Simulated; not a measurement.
# F6CdTi, r2SCAN +U: a self-consistent calculation at fixed positions

Program: an electronic-structure code (development build), plane waves with its own PAW datasets. The cell is strained, with displaced atoms. It was generated, and needn't be a real material.

## Input

Lengths are in Å, energies in eV and positions fractional. Keys for the starting density, mixing and convergence are left out.

```yaml
crystal:
  lattice:
    - [5.239857, 0.032733, 0.025167]
    - [-2.591581, 4.559785, -0.043775]
    - [-2.58827, 1.477235, 4.565059]
  atoms:
    - { symbol: F, position: [0.356565, 0.992562, 0.169544] }
    - { symbol: F, position: [0.07332, 0.21807, 0.24802] }
    - { symbol: F, position: [0.802465, 0.670932, 0.23257] }
    - { symbol: F, position: [0.613002, 0.05959, 0.802806] }
    - { symbol: F, position: [0.948009, 0.80094, 0.762914] }
    - { symbol: F, position: [0.251252, 0.410819, 0.799999] }
    - { symbol: Cd, position: [0.001415, 0.994532, 0.992189] }
    - { symbol: Ti, position: [0.508604, 0.470974, 0.519017] }
kpoints:
  mp_grid: { grid: [4, 4, 4], shift: [0.5, 0.0, 0.0] }
magnetization:
  spin_polarized: true
scf:
  occupations: { method: fermi_dirac, width: 0.147 }
hamiltonian:
  pseudopotentials: { kind: paw }
  xc: r2scan
  hubbard:
    projectors: all-electron-ortho-atomic
    sites: [{ species: Ti, l: d, u_eff: 1.42 }]
basis:
  ecutwfc: 500
```

## Result

- Free energy: -15626.1132 eV per cell, -1953.2641 eV per atom (its zero depends on the PAW datasets)
- Energy extrapolated to zero smearing: -15626.0798 eV per cell
- Valence electrons: 74
- k-points at the start of the run: 32
- Spin: collinear
- Total spin moment of the cell: about 2.0 μB

Electrons near each atom are the smooth valence density's integral over a sphere (radii in Å: F 0.96, Cd 1.40, Ti 1.40). The spheres may overlap, only waves up to 11 Å⁻¹ are summed, and the values aren't ionic charges. The spin moments are the program's own, from other spheres that don't overlap.

| Atom | Electrons | Spin moment, μB |
|---|---|---|
| F 1 | 6.92 | 0.23 |
| F 2 | 6.73 | 0.02 |
| F 3 | 6.85 | 0.03 |
| F 4 | 6.75 | 0.09 |
| F 5 | 6.82 | 0.04 |
| F 6 | 6.73 | 0.05 |
| Cd 7 | 21.14 | 0.31 |
| Ti 8 | 10.15 | 0.85 |

Eigenvalues of the Hubbard occupation matrices (spin up; spin down):

- Ti 8 3d: 0.07 0.08 0.15 0.20 0.98; 0.04 0.06 0.06 0.12 0.15

Long-wave Fourier components of the smooth valence density, as the integral over the cell of the density times exp(-iG·r), in electrons:

| h k l | d, Å | Re | Im |
|---|---|---|---|
| 0 0 1 | 4.588 | 15.8 | 2.07 |
| 0 1 0 | 4.360 | 14.4 | -1.09 |
| 1 0 0 | 4.341 | 12.3 | -1.64 |
| 1 -1 -1 | 4.277 | 11.0 | 1.88 |
| 1 -1 0 | 3.806 | 28.1 | -4.55 |
| 1 0 -1 | 3.805 | 21.6 | 0.33 |
| 0 1 1 | 3.786 | 25.1 | -0.11 |
| 0 1 -1 | 2.768 | 22.4 | 2.36 |
| 1 0 1 | 2.751 | 16.0 | -4.87 |
| 1 -1 -2 | 2.718 | 19.4 | -2.04 |
| 1 1 0 | 2.651 | 4.26 | 5.23 |
| 1 -2 -1 | 2.622 | 6.74 | -5.58 |
| 2 -1 -1 | 2.620 | 2.83 | -4.47 |
| 1 -1 1 | 2.367 | -0.22 | -0.86 |

This state isn't known to be the ground state.
